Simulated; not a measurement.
# Bi2Fe2O6, PBE +U: a self-consistent calculation at fixed positions

Program: an electronic-structure code (development build), plane waves with its own PAW datasets. The cell matches entry 2102914 of the Crystallography Open Database, at 0.988 times its volume per atom.

## Input

Lengths are in Å, energies in eV and positions fractional. Keys for the starting density, mixing and convergence are left out.

```yaml
crystal:
  lattice:
    - [2.78867581, 1.61004713, 4.62867133]
    - [-2.78867581, 1.61004713, 4.62867133]
    - [0.0, -3.22008429, 4.62867133]
  atoms:
    - { symbol: Bi, position: [0.0, 0.0, 0.0] }
    - { symbol: Bi, position: [0.5, 0.5, 0.5] }
    - { symbol: Fe, position: [0.22155, 0.22155, 0.22155] }
    - { symbol: Fe, position: [0.72155, 0.72155, 0.72155] }
    - { symbol: O, position: [0.40199, 0.52229, 0.93589] }
    - { symbol: O, position: [0.93589, 0.40199, 0.52229] }
    - { symbol: O, position: [0.52229, 0.93589, 0.40199] }
    - { symbol: O, position: [0.43589, 0.02229, 0.90199] }
    - { symbol: O, position: [0.02229, 0.90199, 0.43589] }
    - { symbol: O, position: [0.90199, 0.43589, 0.02229] }
kpoints:
  mp_grid: { grid: [4, 4, 4], shift: [0.5, 0.5, 0.5] }
magnetization:
  spin_polarized: true
scf:
  occupations: { method: cold, width: 0.0786 }
hamiltonian:
  pseudopotentials: { kind: paw }
  xc: pbe
  hubbard: { projectors: atomic, sites: [{ species: Fe, l: d, u_eff: 6.86 }] }
basis:
  ecutwfc: 420
```

## Result

- Free energy: -37149.5793 eV per cell, -3714.9579 eV per atom (its zero depends on the PAW datasets)
- Energy extrapolated to zero smearing: -37149.5793 eV per cell
- Valence electrons: 98
- k-points at the start of the run: 32 (the crystal's symmetry wasn't imposed)
- Spin: collinear
- Total spin moment of the cell: about 0.0 μB

Electrons near each atom are the smooth valence density's integral over a sphere (radii in Å: Bi 1.40, Fe 1.40, O 0.95). The spheres may overlap, only waves up to 11 Å⁻¹ are summed, and the values aren't ionic charges. The spin moments are the program's own, from other spheres that don't overlap.

| Atom | Electrons | Spin moment, μB |
|---|---|---|
| Bi 1 | 12.65 | 0.00 |
| Bi 2 | 12.65 | 0.00 |
| Fe 3 | 15.82 | 3.81 |
| Fe 4 | 15.82 | -3.81 |
| O 5 | 5.69 | 0.04 |
| O 6 | 5.69 | 0.04 |
| O 7 | 5.69 | 0.04 |
| O 8 | 5.69 | -0.04 |
| O 9 | 5.69 | -0.04 |
| O 10 | 5.69 | -0.04 |

Long-wave Fourier components of the smooth valence density, as its integral over the cell times exp(-iG·r), in electrons:

| h k l | d, Å | Re | Im |
|---|---|---|---|
| 1 1 0 | 3.965 | -10.1 | -15.5 |
| 0 1 1 | 3.965 | -10.1 | -15.5 |
| 1 0 1 | 3.965 | -10.1 | -15.5 |
| 1 2 1 | 2.819 | 26.3 | 8.09 |
| 2 1 1 | 2.819 | 26.3 | 8.09 |
| 1 1 2 | 2.819 | 26.3 | 8.09 |
| 0 1 -1 | 2.789 | 26.3 | 0.00 |
| 1 0 -1 | 2.789 | 26.3 | 0.00 |
| 1 -1 0 | 2.789 | 26.3 | 0.00 |
| 1 2 0 | 2.389 | -8.21 | 6.75 |
| 2 1 0 | 2.389 | 8.21 | -6.75 |
| 0 1 2 | 2.389 | -8.21 | 6.75 |
| 1 0 2 | 2.389 | 8.21 | -6.75 |
| 0 2 1 | 2.389 | 8.21 | -6.75 |

This state isn't known to be the ground state.
